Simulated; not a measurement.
# S6Li2Br2, a composed functional: a self-consistent calculation at fixed positions

Program: an electronic-structure code (development build), plane waves with its own PAW datasets. The cell is a known structure type with other elements put in, then strained and with its atoms displaced. It was generated, and needn't be a real material.

## Input

Lengths are in Å, energies in eV and positions fractional. Keys for the starting density, mixing and convergence are left out.

```yaml
crystal:
  lattice:
    - [6.155816, 0.042504, -0.144559]
    - [-3.041098, 5.353146, 0.074462]
    - [-0.136431, 0.002379, 5.844286]
  atoms:
    - { symbol: S, position: [0.341232, 0.072956, 0.935301] }
    - { symbol: S, position: [0.253607, 0.356951, 0.416314] }
    - { symbol: S, position: [0.938349, 0.258726, 0.905044] }
    - { symbol: S, position: [0.596044, 0.897324, 0.435647] }
    - { symbol: S, position: [0.768021, 0.671375, 0.913162] }
    - { symbol: S, position: [0.07657, 0.77371, 0.419576] }
    - { symbol: Li, position: [0.992246, 0.986581, 0.694037] }
    - { symbol: Li, position: [0.992978, 0.018516, 0.190435] }
    - { symbol: Br, position: [0.318259, 0.651981, 0.236566] }
    - { symbol: Br, position: [0.674603, 0.338787, 0.758268] }
kpoints:
  mp_grid: { grid: [2, 2, 2], shift: [0, 0, 0] }
magnetization:
  spin_polarized: false
scf:
  occupations: { method: fermi_dirac }
hamiltonian:
  pseudopotentials: { kind: paw }
  xc:
    exchange: pbe
    correlation: pbe
    exx: { coeff: 0.273, omega: 0.111 }
basis:
  ecutwfc: 420
```

## Result

The hybrid ran on the mesh above. Its free energy and density were then corrected to a 4×4×3 mesh, by adding the change that a PBE run showed between the two meshes.

- Free energy: -11387.8878 eV per cell, -1138.7888 eV per atom (its zero depends on the PAW datasets)
- Valence electrons: 56
- k-points at the start of the run: 8
- Spin: not polarised

Electrons near each atom are the smooth valence density's integral over a sphere (radii in Å: S 1.32, Li 1.40, Br 1.40). The spheres may overlap, only waves up to 11 Å⁻¹ are summed, and the values aren't ionic charges.

| Atom | Electrons |
|---|---|
| S 1 | 5.33 |
| S 2 | 5.65 |
| S 3 | 5.51 |
| S 4 | 5.59 |
| S 5 | 5.50 |
| S 6 | 5.32 |
| Li 7 | 3.43 |
| Li 8 | 3.31 |
| Br 9 | 6.82 |
| Br 10 | 6.60 |

Long-wave Fourier components of the smooth valence density, as its integral over the cell times exp(-iG·r), in electrons:

| h k l | d, Å | Re | Im |
|---|---|---|---|
| 0 0 1 | 5.840 | 0.38 | 0.42 |
| 0 1 0 | 5.374 | 2.50 | 0.99 |
| 1 0 0 | 5.370 | 2.93 | -1.57 |
| 1 -1 0 | 5.307 | 1.72 | 0.04 |
| 1 0 -1 | 4.035 | 11.5 | 3.32 |
| 1 -1 -1 | 4.010 | -8.19 | -4.36 |
| 0 1 1 | 3.957 | 7.94 | -4.50 |
| 0 1 -1 | 3.952 | -8.05 | -4.88 |
| 1 0 1 | 3.876 | -8.67 | 4.89 |
| 1 -1 1 | 3.849 | 8.36 | -4.11 |
| 1 1 0 | 3.115 | 1.76 | -0.86 |
| 1 -2 0 | 3.077 | 0.56 | -1.30 |
| 2 -1 0 | 3.075 | 5.64 | -0.57 |
| 0 0 2 | 2.920 | -0.08 | 9.97 |

This state isn't known to be the ground state.
